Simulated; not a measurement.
# Nb8Rh8, PBE: a self-consistent calculation at fixed positions

Program: an electronic-structure code (development build), plane waves with its own PAW datasets. The cell is a slab in vacuum. It was generated, and needn't be a real material.

## Input

Lengths are in Å, energies in eV and positions fractional. Keys for the starting density, mixing and convergence are left out.

```yaml
crystal:
  lattice:
    - [4.852415, 0.0, 0.0]
    - [0.047021, 2.82741, 0.0]
    - [0.0, 0.0, 28.089512]
  atoms:
    - { symbol: Nb, position: [0.837076, 0.023889, 0.041279] }
    - { symbol: Nb, position: [0.815127, 0.011317, 0.204259] }
    - { symbol: Nb, position: [0.82508, 0.069127, 0.365299] }
    - { symbol: Nb, position: [0.82613, 0.020445, 0.525306] }
    - { symbol: Nb, position: [0.188349, 0.997312, 0.118285] }
    - { symbol: Nb, position: [0.183071, 0.005057, 0.285685] }
    - { symbol: Nb, position: [0.193565, 0.098609, 0.437755] }
    - { symbol: Nb, position: [0.203273, 0.010231, 0.614666] }
    - { symbol: Rh, position: [0.343991, 0.467557, 0.0442] }
    - { symbol: Rh, position: [0.346696, 0.560826, 0.204174] }
    - { symbol: Rh, position: [0.312576, 0.522346, 0.359144] }
    - { symbol: Rh, position: [0.323175, 0.517066, 0.533579] }
    - { symbol: Rh, position: [0.65181, 0.445126, 0.126734] }
    - { symbol: Rh, position: [0.689432, 0.568457, 0.280991] }
    - { symbol: Rh, position: [0.651907, 0.563624, 0.451015] }
    - { symbol: Rh, position: [0.657022, 0.560952, 0.606571] }
kpoints:
  mp_grid: { grid: [4, 6, 1], shift: [0.0, 0.0, 0.0] }
magnetization:
  spin_polarized: false
scf:
  occupations: { method: fermi_dirac }
  lower_state_search: "off"
hamiltonian:
  pseudopotentials: { kind: paw }
  xc: pbe
basis:
  ecutwfc: 420
```

## Result

- Free energy: -87642.5973 eV per cell, -5477.6623 eV per atom (its zero depends on the PAW datasets)
- Energy extrapolated to zero smearing: -87642.2728 eV per cell
- Valence electrons: 240
- k-points at the start of the run: 14
- Spin: not polarised

Electrons near each atom are the smooth valence density's integral over a sphere (radii in Å: Nb 1.40, Rh 1.40). The spheres may overlap, only waves up to 11 Å⁻¹ are summed, and the values aren't ionic charges.

| Atom | Electrons |
|---|---|
| Nb 1 | 11.34 |
| Nb 2 | 11.60 |
| Nb 3 | 11.51 |
| Nb 4 | 11.45 |
| Nb 5 | 11.57 |
| Nb 6 | 11.63 |
| Nb 7 | 11.52 |
| Nb 8 | 11.36 |
| Rh 9 | 16.38 |
| Rh 10 | 16.50 |
| Rh 11 | 16.63 |
| Rh 12 | 16.41 |
| Rh 13 | 16.52 |
| Rh 14 | 16.55 |
| Rh 15 | 16.48 |
| Rh 16 | 16.35 |

Long-wave Fourier components of the smooth valence density, as its integral over the cell times exp(-iG·r), in electrons:

| h k l | d, Å | Re | Im |
|---|---|---|---|
| 0 0 1 | 28.090 | -47.1 | -94.7 |
| 0 0 2 | 14.045 | 24.7 | -40.4 |
| 0 0 3 | 9.363 | -5.16 | 1.59 |
| 0 0 4 | 7.022 | -10.5 | -31.2 |
| 0 0 5 | 5.618 | 11.9 | -12.5 |
| 1 0 0 | 4.852 | -24.7 | -2.89 |
| 1 0 1 | 4.781 | 3.15 | 6.01 |
| 1 0 -1 | 4.781 | 4.75 | -9.18 |
| 0 0 6 | 4.682 | -9.03 | -3.16 |
| 1 0 2 | 4.586 | -1.95 | 7.59 |
| 1 0 -2 | 4.586 | -5.14 | -13.7 |
| 1 0 3 | 4.308 | 2.34 | -8.17 |
| 1 0 -3 | 4.308 | 10.2 | -4.26 |
| 0 0 7 | 4.013 | -4.66 | -21.7 |

This state isn't known to be the ground state.
